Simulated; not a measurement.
# C4O8, r2SCAN: a self-consistent calculation at fixed positions

Program: an electronic-structure code (development build), plane waves with its own PAW datasets. The cell is strained, with displaced atoms. It was generated, and needn't be a real material.

## Input

Lengths are in Å, energies in eV and positions fractional. Keys for the starting density, mixing and convergence are left out.

```yaml
crystal:
  lattice:
    - [5.50815988, 0.01045008, -0.01015128]
    - [0.01045008, 5.46576897, -0.04119288]
    - [-0.01015128, -0.04119288, 5.54012251]
  atoms:
    - { symbol: C, position: [0.99549222, 0.99892728, 0.99913904] }
    - { symbol: C, position: [0.49954979, 0.00045574, 0.5047245] }
    - { symbol: C, position: [0.49867921, 0.50485609, 0.99938557] }
    - { symbol: C, position: [0.99953057, 0.49445849, 0.49782234] }
    - { symbol: O, position: [0.10732993, 0.1110193, 0.10636693] }
    - { symbol: O, position: [0.391525, 0.89232352, 0.60429861] }
    - { symbol: O, position: [0.60891984, 0.39147756, 0.89561767] }
    - { symbol: O, position: [0.89093533, 0.60937688, 0.38957003] }
    - { symbol: O, position: [0.88915454, 0.8863871, 0.89061866] }
    - { symbol: O, position: [0.60660342, 0.10895864, 0.39840142] }
    - { symbol: O, position: [0.39188827, 0.60999618, 0.11003428] }
    - { symbol: O, position: [0.11083333, 0.3919399, 0.60641747] }
kpoints:
  mp_grid: { grid: [3, 4, 3], shift: [0.5, 0.5, 0.5] }
magnetization:
  spin_polarized: false
scf:
  occupations: { method: fermi_dirac }
  lower_state_search: "off"
hamiltonian:
  pseudopotentials: { kind: paw }
  xc: r2scan
basis:
  ecutwfc: 500
```

## Result

- Free energy: -5541.2551 eV per cell, -461.7713 eV per atom (its zero depends on the PAW datasets)
- Energy extrapolated to zero smearing: -5541.2551 eV per cell
- Valence electrons: 64
- k-points at the start of the run: 18
- Spin: not polarised

Electrons near each atom are the smooth valence density's integral over a sphere (radii in Å: C 1.06, O 0.95). The spheres may overlap, only waves up to 11 Å⁻¹ are summed, and the values aren't ionic charges.

| Atom | Electrons |
|---|---|
| C 1 | 7.43 |
| C 2 | 7.69 |
| C 3 | 7.60 |
| C 4 | 7.41 |
| O 5 | 6.31 |
| O 6 | 6.39 |
| O 7 | 6.34 |
| O 8 | 6.29 |
| O 9 | 6.33 |
| O 10 | 6.35 |
| O 11 | 6.37 |
| O 12 | 6.35 |

Long-wave Fourier components of the smooth valence density, as its integral over the cell times exp(-iG·r), in electrons:

| h k l | d, Å | Re | Im |
|---|---|---|---|
| 0 0 1 | 5.540 | -0.17 | -0.05 |
| 1 0 0 | 5.508 | -0.15 | 0.10 |
| 0 1 0 | 5.465 | -0.12 | 0.10 |
| 0 1 -1 | 3.920 | -0.39 | -0.13 |
| 1 0 -1 | 3.913 | 0.33 | 0.35 |
| 1 0 1 | 3.899 | 0.10 | 0.14 |
| 1 1 0 | 3.887 | -0.34 | -0.01 |
| 1 -1 0 | 3.872 | 0.03 | 0.12 |
| 0 1 1 | 3.862 | -0.25 | 0.58 |
| 1 1 -1 | 3.202 | 26.3 | 0.05 |
| 1 -1 1 | 3.186 | 26.1 | 0.01 |
| 1 1 1 | 3.162 | 25.5 | -0.25 |
| 1 -1 -1 | 3.162 | 25.9 | -0.02 |
| 0 0 2 | 2.770 | 15.3 | -0.06 |

This state isn't known to be the ground state.
